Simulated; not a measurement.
# Lu4Ge8Ru4, a composed functional: a self-consistent calculation at fixed positions

Program: an electronic-structure code (development build), plane waves with its own PAW datasets. The cell is a known structure type with other elements put in, at an estimated volume. It was generated, and needn't be a real material.

## Input

Lengths are in Å, energies in eV and positions fractional. Keys for the starting density, mixing and convergence are left out.

```yaml
crystal:
  lattice:
    - [0.0, 8.419601, 0.0]
    - [4.093178, 0.0, 0.0]
    - [2.046589, 4.2098, -7.872497]
  atoms:
    - { symbol: Lu, position: [0.7966, 0.2966, 0.4068] }
    - { symbol: Lu, position: [0.2034, 0.7034, 0.5932] }
    - { symbol: Lu, position: [0.76146, 0.5, 0.0] }
    - { symbol: Lu, position: [0.23854, 0.5, 0.0] }
    - { symbol: Ge, position: [0.92278, 0.92278, 0.15444] }
    - { symbol: Ge, position: [0.07722, 0.07722, 0.84556] }
    - { symbol: Ge, position: [0.46061, 0.30345, 0.3931] }
    - { symbol: Ge, position: [0.14629, 0.30345, 0.3931] }
    - { symbol: Ge, position: [0.53939, 0.69655, 0.6069] }
    - { symbol: Ge, position: [0.85371, 0.69655, 0.6069] }
    - { symbol: Ge, position: [0.57946, 0.07946, 0.84108] }
    - { symbol: Ge, position: [0.42054, 0.92054, 0.15892] }
    - { symbol: Ru, position: [0.39578, 0.1474, 0.7052] }
    - { symbol: Ru, position: [0.89902, 0.1474, 0.7052] }
    - { symbol: Ru, position: [0.60422, 0.8526, 0.2948] }
    - { symbol: Ru, position: [0.10098, 0.8526, 0.2948] }
kpoints:
  mp_grid: { grid: [3, 5, 3], shift: [0.0, 0.5, 0.0] }
magnetization:
  spin_polarized: false
scf:
  occupations: { method: fermi_dirac, width: 0.1065 }
  lower_state_search: "off"
hamiltonian:
  pseudopotentials: { kind: paw }
  xc: { exchange: r2scan, correlation: pbesol }
basis:
  ecutwfc: 500
```

## Result

- Free energy: -117089.2301 eV per cell, -7318.0769 eV per atom (its zero depends on the PAW datasets)
- Energy extrapolated to zero smearing: -117089.0612 eV per cell
- Valence electrons: 276
- k-points at the start of the run: 16
- Spin: not polarised

Electrons near each atom are the smooth valence density's integral over a sphere (radii in Å: Lu 1.40, Ge 1.40, Ru 1.40). The spheres may overlap, only waves up to 11 Å⁻¹ are summed, and the values aren't ionic charges.

| Atom | Electrons |
|---|---|
| Lu 1 | 23.06 |
| Lu 2 | 23.06 |
| Lu 3 | 22.83 |
| Lu 4 | 22.83 |
| Ge 5 | 13.54 |
| Ge 6 | 13.54 |
| Ge 7 | 13.60 |
| Ge 8 | 13.60 |
| Ge 9 | 13.60 |
| Ge 10 | 13.60 |
| Ge 11 | 13.32 |
| Ge 12 | 13.32 |
| Ru 13 | 15.71 |
| Ru 14 | 15.71 |
| Ru 15 | 15.71 |
| Ru 16 | 15.71 |

Long-wave Fourier components of the smooth valence density, as its integral over the cell times exp(-iG·r), in electrons:

| h k l | d, Å | Re | Im |
|---|---|---|---|
| 0 0 1 | 7.872 | -20.8 | 0.00 |
| 1 0 0 | 7.425 | 7.84 | 0.00 |
| 1 0 1 | 7.425 | 7.84 | 0.00 |
| 1 0 2 | 4.454 | -6.74 | 0.00 |
| 1 0 -1 | 4.454 | -6.74 | 0.00 |
| 2 0 1 | 4.210 | -21.2 | 0.00 |
| 0 1 0 | 3.962 | 2.67 | 0.00 |
| 0 1 1 | 3.962 | 2.67 | 0.00 |
| 0 0 2 | 3.936 | 7.03 | 0.00 |
| 2 0 0 | 3.712 | -19.9 | 0.00 |
| 2 0 2 | 3.712 | -19.9 | 0.00 |
| 1 1 1 | 3.681 | -16.8 | 0.00 |
| 1 -1 0 | 3.681 | -16.8 | 0.00 |
| 1 1 0 | 3.335 | 10.4 | 0.00 |

This state isn't known to be the ground state.
